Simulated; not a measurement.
# Au2InYb, a composed functional: a self-consistent calculation at fixed positions

Program: an electronic-structure code (development build), plane waves with its own PAW datasets. The cell matches entry 1510437 of the Crystallography Open Database, at 1.007 times its volume per atom.

## Input

Lengths are in Å, energies in eV and positions fractional. Keys for the starting density, mixing and convergence are left out.

```yaml
crystal:
  lattice:
    - [0.0, 3.43812867, 3.43812867]
    - [3.43812867, 0.0, 3.43812867]
    - [3.43812867, 3.43812867, 0.0]
  atoms:
    - { symbol: Au, position: [0.25, 0.25, 0.25] }
    - { symbol: Au, position: [0.75, 0.75, 0.75] }
    - { symbol: In, position: [0.0, 0.0, 0.0] }
    - { symbol: Yb, position: [0.5, 0.5, 0.5] }
kpoints:
  mp_grid: { grid: [5, 5, 5], shift: [0.0, 0.0, 0.0] }
magnetization:
  spin_polarized: false
scf:
  occupations: { method: fermi_dirac }
  lower_state_search: "off"
hamiltonian:
  pseudopotentials: { kind: paw }
  xc: { exchange: { pbe: 0.49, rpbe: 0.51 }, correlation: lyp }
basis:
  ecutwfc: 420
```

## Result

- Free energy: -45675.5137 eV per cell, -11418.8784 eV per atom (its zero depends on the PAW datasets)
- Energy extrapolated to zero smearing: -45675.4520 eV per cell
- Valence electrons: 75
- k-points at the start of the run: 10
- Spin: not polarised

Electrons near each atom are the smooth valence density's integral over a sphere (radii in Å: Au 1.40, In 1.40, Yb 1.40). The spheres may overlap, only waves up to 11 Å⁻¹ are summed, and the values aren't ionic charges.

| Atom | Electrons |
|---|---|
| Au 1 | 17.94 |
| Au 2 | 17.94 |
| In 3 | 11.51 |
| Yb 4 | 22.15 |

Long-wave Fourier components of the smooth valence density, as the integral over the cell of the density times exp(-iG·r), in electrons:

| h k l | d, Å | Re | Im |
|---|---|---|---|
| 0 0 1 | 3.970 | -9.61 | 0.00 |
| 0 1 0 | 3.970 | -9.61 | 0.00 |
| 1 0 0 | 3.970 | -9.61 | 0.00 |
| 1 1 1 | 3.970 | -9.61 | 0.00 |
| 0 1 1 | 3.438 | -0.03 | 0.00 |
| 1 0 1 | 3.438 | -0.03 | 0.00 |
| 1 1 0 | 3.438 | -0.03 | 0.00 |
| 0 1 -1 | 2.431 | 39.1 | 0.00 |
| 1 0 -1 | 2.431 | 39.1 | 0.00 |
| 1 1 2 | 2.431 | 39.1 | 0.00 |
| 1 -1 0 | 2.431 | 39.1 | 0.00 |
| 1 2 1 | 2.431 | 39.1 | 0.00 |
| 2 1 1 | 2.431 | 39.1 | 0.00 |
| 0 1 2 | 2.073 | -7.37 | 0.00 |

This state isn't known to be the ground state.
